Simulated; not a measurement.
# NaH, HSE06: a self-consistent calculation at fixed positions

Program: an electronic-structure code (development build), plane waves with its own PAW datasets. The cell matches entry 9008680 of the Crystallography Open Database, at 0.983 times its volume per atom.

## Input

Lengths are in Å, energies in eV and positions fractional. Keys for the starting density, mixing and convergence are left out.

```yaml
crystal:
  lattice:
    - [0.0, 2.426054, 2.426054]
    - [2.426054, 0.0, 2.426054]
    - [2.426054, 2.426054, 0.0]
  atoms:
    - { symbol: Na, position: [0.0, 0.0, 0.0] }
    - { symbol: H, position: [0.5, 0.5, 0.5] }
kpoints:
  mp_grid: { grid: [4, 4, 4], shift: [0, 0, 0] }
magnetization:
  spin_polarized: false
scf:
  occupations: { method: fermi_dirac, width: 0.1351 }
hamiltonian:
  pseudopotentials: { kind: paw }
  xc: hse06
basis:
  ecutwfc: 420
```

## Result

The hybrid ran on the mesh above. Its free energy and density were then corrected to a 6×6×6 mesh, by adding the change that a PBE run showed between the two meshes.

- Free energy: -1502.9005 eV per cell, -751.4503 eV per atom (its zero depends on the PAW datasets)
- Valence electrons: 10
- k-points at the start of the run: 8
- Spin: not polarised

Electrons near each atom are the smooth valence density's integral over a sphere (radii in Å: Na 1.40, H 0.66). The spheres may overlap, only waves up to 11 Å⁻¹ are summed, and the values aren't ionic charges.

| Atom | Electrons |
|---|---|
| Na 1 | 8.27 |
| H 2 | 0.63 |

Long-wave Fourier components of the smooth valence density, as its integral over the cell times exp(-iG·r), in electrons:

| h k l | d, Å | Re | Im |
|---|---|---|---|
| 0 0 1 | 2.801 | 5.70 | 0.00 |
| 0 1 0 | 2.801 | 5.70 | 0.00 |
| 1 0 0 | 2.801 | 5.70 | 0.00 |
| 1 1 1 | 2.801 | 5.70 | 0.00 |
| 0 1 1 | 2.426 | 6.70 | 0.00 |
| 1 0 1 | 2.426 | 6.70 | 0.00 |
| 1 1 0 | 2.426 | 6.70 | 0.00 |
| 0 1 -1 | 1.716 | 5.00 | 0.00 |
| 1 0 -1 | 1.716 | 5.00 | 0.00 |
| 1 1 2 | 1.716 | 5.00 | 0.00 |
| 1 2 1 | 1.716 | 5.00 | 0.00 |
| 1 -1 0 | 1.716 | 5.00 | 0.00 |
| 2 1 1 | 1.716 | 5.00 | 0.00 |
| 0 1 2 | 1.463 | 3.65 | 0.00 |

This state isn't known to be the ground state.
